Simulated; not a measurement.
# Ni2F4, PBE: a self-consistent calculation at fixed positions

Program: an electronic-structure code (development build), plane waves with its own PAW datasets. The cell is strained, with displaced atoms. It was generated, and needn't be a real material.

## Input

Lengths are in Å, energies in eV and positions fractional. Keys for the starting density, mixing and convergence are left out.

```yaml
crystal:
  lattice:
    - [4.693466, 0.025235, -0.013999]
    - [0.025235, 4.668755, -0.01078]
    - [-0.009284, -0.007149, 3.103355]
  atoms:
    - { symbol: Ni, position: [0.997466, 0.99178, 0.013731] }
    - { symbol: Ni, position: [0.498346, 0.520834, 0.481091] }
    - { symbol: F, position: [0.311243, 0.310699, 0.007773] }
    - { symbol: F, position: [0.163839, 0.818331, 0.502756] }
    - { symbol: F, position: [0.712283, 0.70047, 0.027534] }
    - { symbol: F, position: [0.787394, 0.178376, 0.501207] }
kpoints:
  mp_grid: { grid: [4, 4, 6], shift: [0.0, 0.0, 0.5] }
magnetization:
  spin_polarized: false
scf:
  occupations: { method: gaussian, width: 0.2661 }
  lower_state_search: "off"
hamiltonian:
  pseudopotentials: { kind: paw }
  xc: pbe
basis:
  ecutwfc: 420
```

## Result

- Free energy: -14910.3082 eV per cell, -2485.0514 eV per atom (its zero depends on the PAW datasets)
- Energy extrapolated to zero smearing: -14910.2013 eV per cell
- Valence electrons: 64
- k-points at the start of the run: 48
- Spin: not polarised

Electrons near each atom are the smooth valence density's integral over a sphere (radii in Å: Ni 1.38, F 0.96). The spheres may overlap, only waves up to 11 Å⁻¹ are summed, and the values aren't ionic charges.

| Atom | Electrons |
|---|---|
| Ni 1 | 17.92 |
| Ni 2 | 17.54 |
| F 3 | 6.68 |
| F 4 | 6.73 |
| F 5 | 6.71 |
| F 6 | 6.69 |

Long-wave Fourier components of the smooth valence density, as its integral over the cell times exp(-iG·r), in electrons:

| h k l | d, Å | Re | Im |
|---|---|---|---|
| 1 0 0 | 4.693 | 0.85 | 1.12 |
| 0 1 0 | 4.668 | 1.19 | 3.00 |
| 1 1 0 | 3.328 | 30.2 | 2.11 |
| 1 -1 0 | 3.292 | 31.5 | -0.06 |
| 0 0 1 | 3.103 | -0.05 | -3.90 |
| 1 0 -1 | 2.596 | 17.6 | -0.85 |
| 0 1 -1 | 2.590 | 16.4 | -1.77 |
| 1 0 1 | 2.582 | 18.8 | 0.66 |
| 0 1 1 | 2.579 | 18.0 | -0.16 |
| 2 0 0 | 2.347 | 9.95 | -0.27 |
| 0 2 0 | 2.334 | 10.2 | -1.45 |
| 1 1 -1 | 2.278 | -15.5 | 2.96 |
| 1 1 1 | 2.261 | -16.1 | 0.09 |
| 1 -1 -1 | 2.259 | 14.8 | 1.91 |

This state isn't known to be the ground state.
